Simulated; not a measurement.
# Li4Sn2Mn, r2SCAN with spin-orbit coupling: a self-consistent calculation at fixed positions

Program: an electronic-structure code (development build), plane waves with its own PAW datasets. The cell is a known structure type with other elements put in, at an estimated volume. It was generated, and needn't be a real material.

## Input

Lengths are in Å, energies in eV and positions fractional. Keys for the starting density, mixing and convergence are left out.

```yaml
crystal:
  lattice:
    - [5.025826, 0.0, 0.0]
    - [-2.512913, 4.352493, 0.0]
    - [-2.512913, 1.450831, 6.451812]
  atoms:
    - { symbol: Li, position: [0.787, 0.213, 0.361] }
    - { symbol: Li, position: [0.213, 0.787, 0.639] }
    - { symbol: Li, position: [0.927, 0.073, 0.781] }
    - { symbol: Li, position: [0.073, 0.927, 0.219] }
    - { symbol: Sn, position: [0.635, 0.365, 0.905] }
    - { symbol: Sn, position: [0.365, 0.635, 0.095] }
    - { symbol: Mn, position: [0.5, 0.5, 0.5], spin: 4.5, spin_axis: [-0.35522, 0.20509, 0.91201] }
kpoints:
  mp_grid: { grid: [4, 4, 3], shift: [0.0, 0.0, 0.5] }
magnetization:
  noncollinear: true
  spin_orbit: true
scf:
  occupations: { method: fermi_dirac }
hamiltonian:
  pseudopotentials: { kind: paw_fr }
  xc: r2scan
basis:
  ecutwfc: 500
```

## Result

- Free energy: -16780.9172 eV per cell, -2397.2739 eV per atom (its zero depends on the PAW datasets)
- Energy extrapolated to zero smearing: -16780.8568 eV per cell
- Valence electrons: 55
- k-points at the start of the run: 26
- Spin: spinor wavefunctions
- Total spin moment of the cell: about (-1.4, 0.8, 3.7) μB

Electrons near each atom are the smooth valence density's integral over a sphere (radii in Å: Li 1.40, Sn 1.40, Mn 1.40). The spheres may overlap, only waves up to 11 Å⁻¹ are summed, and the values aren't ionic charges. The spin moments are the program's own, under a smooth weight round each atom that overlaps its neighbours', so an atom can show some of a neighbour's spin and they needn't add up to the total.

| Atom | Electrons | Spin moment (x, y, z), μB |
|---|---|---|
| Li 1 | 2.56 | 0.01, -0.01, -0.03 |
| Li 2 | 2.56 | 0.01, -0.01, -0.03 |
| Li 3 | 2.54 | 0.01, -0.01, -0.03 |
| Li 4 | 2.54 | 0.01, -0.01, -0.03 |
| Sn 5 | 12.28 | 0.00, 0.00, -0.01 |
| Sn 6 | 12.28 | 0.00, 0.00, -0.01 |
| Mn 7 | 13.98 | -1.36, 0.79, 3.49 |

Long-wave Fourier components of the smooth valence density, as its integral over the cell times exp(-iG·r), in electrons:

| h k l | d, Å | Re | Im |
|---|---|---|---|
| 0 0 1 | 6.452 | 4.16 | 0.00 |
| 0 1 0 | 4.247 | -21.0 | 0.00 |
| 1 0 0 | 4.247 | -21.0 | 0.00 |
| 1 -1 -1 | 4.247 | -21.0 | 0.00 |
| 0 1 1 | 3.970 | 8.10 | 0.00 |
| 1 0 -1 | 3.970 | 8.10 | 0.00 |
| 1 -1 0 | 3.970 | 8.10 | 0.00 |
| 0 1 -1 | 3.236 | -4.82 | 0.00 |
| 1 0 1 | 3.236 | -4.82 | 0.00 |
| 1 -1 -2 | 3.236 | -4.82 | 0.00 |
| 0 0 2 | 3.226 | 12.9 | 0.00 |
| 0 1 2 | 2.893 | -2.01 | 0.00 |
| 1 0 -2 | 2.893 | -2.01 | 0.00 |
| 1 -1 1 | 2.893 | -2.01 | 0.00 |

This state isn't known to be the ground state.
